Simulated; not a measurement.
# Dy2Ag4, PBE: a self-consistent calculation at fixed positions

Program: an electronic-structure code (development build), plane waves with its own PAW datasets. The cell matches entry 1509788 of the Crystallography Open Database, at 1.039 times its volume per atom.

## Input

Lengths are in Å, energies in eV and positions fractional. Keys for the starting density, mixing and convergence are left out.

```yaml
crystal:
  lattice:
    - [-3.72992315, 3.72992315, 9.30505944]
    - [1.86496158, -1.86496158, 4.65252972]
    - [1.86496158, 1.86496158, -4.65252972]
  atoms:
    - { symbol: Dy, position: [0.0, 0.0, 0.0], spin: 5.0 }
    - { symbol: Dy, position: [0.5, 0.0, 0.0], spin: -5.0 }
    - { symbol: Ag, position: [0.1635, 0.327, 0.0], spin: 0.0 }
    - { symbol: Ag, position: [0.6635, 0.327, 0.0], spin: 0.0 }
    - { symbol: Ag, position: [0.3365, 0.673, 0.0], spin: 0.0 }
    - { symbol: Ag, position: [0.8365, 0.673, 0.0], spin: 0.0 }
kpoints:
  mp_grid: { grid: [3, 5, 7], shift: [0.0, 0.5, 0.5] }
magnetization:
  spin_polarized: true
scf:
  occupations: { method: fermi_dirac }
hamiltonian:
  pseudopotentials: { kind: paw }
  xc: pbe
basis:
  ecutwfc: 420
```

## Result

- Free energy: -51574.8567 eV per cell, -8595.8094 eV per atom (its zero depends on the PAW datasets)
- Energy extrapolated to zero smearing: -51574.6689 eV per cell
- Valence electrons: 116
- k-points at the start of the run: 53
- Spin: collinear
- Total spin moment of the cell: about 0.0 μB

Electrons near each atom are the smooth valence density's integral over a sphere (radii in Å: Dy 1.40, Ag 1.40). The spheres may overlap, only waves up to 11 Å⁻¹ are summed, and the values aren't ionic charges. The spin moments are the program's own, from other spheres that don't overlap.

| Atom | Electrons | Spin moment, μB |
|---|---|---|
| Dy 1 | 17.82 | 4.65 |
| Dy 2 | 17.82 | -4.65 |
| Ag 3 | 18.10 | 0.00 |
| Ag 4 | 18.10 | 0.00 |
| Ag 5 | 18.10 | 0.00 |
| Ag 6 | 18.10 | 0.00 |

Long-wave Fourier components of the smooth valence density, as its integral over the cell times exp(-iG·r), in electrons:

| h k l | d, Å | Re | Im |
|---|---|---|---|
| 2 1 -1 | 4.652 | -4.06 | 0.00 |
| 0 1 0 | 3.462 | 1.73 | 0.00 |
| 2 0 -1 | 3.462 | 1.73 | 0.00 |
| 0 1 -1 | 3.462 | 1.73 | 0.00 |
| 2 0 0 | 3.462 | 1.73 | 0.00 |
| 0 0 1 | 2.638 | 68.2 | 0.00 |
| 2 -1 0 | 2.638 | 68.2 | 0.00 |
| 2 2 -1 | 2.385 | 61.7 | 0.00 |
| 4 1 -2 | 2.385 | 61.7 | 0.00 |
| 2 2 -2 | 2.385 | 61.7 | 0.00 |
| 4 1 -1 | 2.385 | 61.7 | 0.00 |
| 4 2 -2 | 2.326 | 6.01 | 0.00 |
| 0 2 -1 | 2.294 | -2.10 | 0.00 |
| 2 1 -2 | 2.294 | -2.10 | 0.00 |

This state isn't known to be the ground state. An open f shell has many self-consistent states, and a run often ends in a higher one.
